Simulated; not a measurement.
# Rb2I6Pt, BLYP with spin-orbit coupling: a self-consistent calculation at fixed positions

Program: an electronic-structure code (development build), plane waves with its own PAW datasets. The cell is strained, with displaced atoms. It was generated, and needn't be a real material.

## Input

Lengths are in Å, energies in eV and positions fractional. Keys for the starting density, mixing and convergence are left out.

```yaml
crystal:
  lattice:
    - [0.019619, 5.553582, 5.593158]
    - [5.548432, 0.037252, 5.575525]
    - [5.550028, 5.537545, 0.035656]
  atoms:
    - { symbol: Rb, position: [0.26268, 0.247073, 0.234198] }
    - { symbol: Rb, position: [0.748679, 0.752446, 0.742866] }
    - { symbol: I, position: [0.247795, 0.233466, 0.760009] }
    - { symbol: I, position: [0.762063, 0.767464, 0.230575] }
    - { symbol: I, position: [0.76426, 0.252184, 0.229819] }
    - { symbol: I, position: [0.245818, 0.765815, 0.75435] }
    - { symbol: I, position: [0.23087, 0.770555, 0.23374] }
    - { symbol: I, position: [0.761171, 0.242804, 0.759824] }
    - { symbol: Pt, position: [0.002263, 0.997414, 0.997154] }
kpoints:
  mp_grid: { grid: [3, 3, 3], shift: [0.0, 0.0, 0.5] }
magnetization:
  noncollinear: true
  spin_orbit: true
scf:
  occupations: { method: fermi_dirac }
hamiltonian:
  pseudopotentials: { kind: paw_fr }
  xc: blyp
basis:
  ecutwfc: 420
```

## Result

- Free energy: -64353.7652 eV per cell, -7150.4184 eV per atom (its zero depends on the PAW datasets)
- Energy extrapolated to zero smearing: -64353.7554 eV per cell
- Valence electrons: 138
- k-points at the start of the run: 14
- Spin: spinor wavefunctions, with every site's spin moment under 0.01 μB

Electrons near each atom are the smooth valence density's integral over a sphere (radii in Å: Rb 1.40, I 1.40, Pt 1.40). The spheres may overlap, only waves up to 11 Å⁻¹ are summed, and the values aren't ionic charges.

| Atom | Electrons |
|---|---|
| Rb 1 | 7.44 |
| Rb 2 | 7.44 |
| I 3 | 15.13 |
| I 4 | 15.15 |
| I 5 | 15.12 |
| I 6 | 15.14 |
| I 7 | 15.17 |
| I 8 | 15.15 |
| Pt 9 | 17.10 |

Long-wave Fourier components of the smooth valence density, as the integral over the cell of the density times exp(-iG·r), in electrons:

| h k l | d, Å | Re | Im |
|---|---|---|---|
| 1 1 1 | 6.438 | 22.2 | 0.23 |
| 1 0 0 | 6.407 | 21.2 | -0.22 |
| 0 0 1 | 6.383 | 23.8 | 0.56 |
| 0 1 0 | 6.380 | 23.2 | 0.04 |
| 1 1 0 | 5.566 | 30.4 | -1.55 |
| 0 1 1 | 5.539 | 30.4 | -0.15 |
| 1 0 1 | 5.527 | 30.6 | -1.24 |
| 2 1 1 | 3.941 | -0.25 | -1.43 |
| 1 2 1 | 3.933 | -0.20 | 2.48 |
| 1 0 -1 | 3.920 | -0.28 | 1.98 |
| 1 1 2 | 3.920 | -0.25 | 1.48 |
| 1 -1 0 | 3.905 | -0.27 | -3.72 |
| 0 1 -1 | 3.903 | -0.05 | -1.08 |
| 2 2 1 | 3.366 | 10.2 | 0.27 |

This state isn't known to be the ground state.
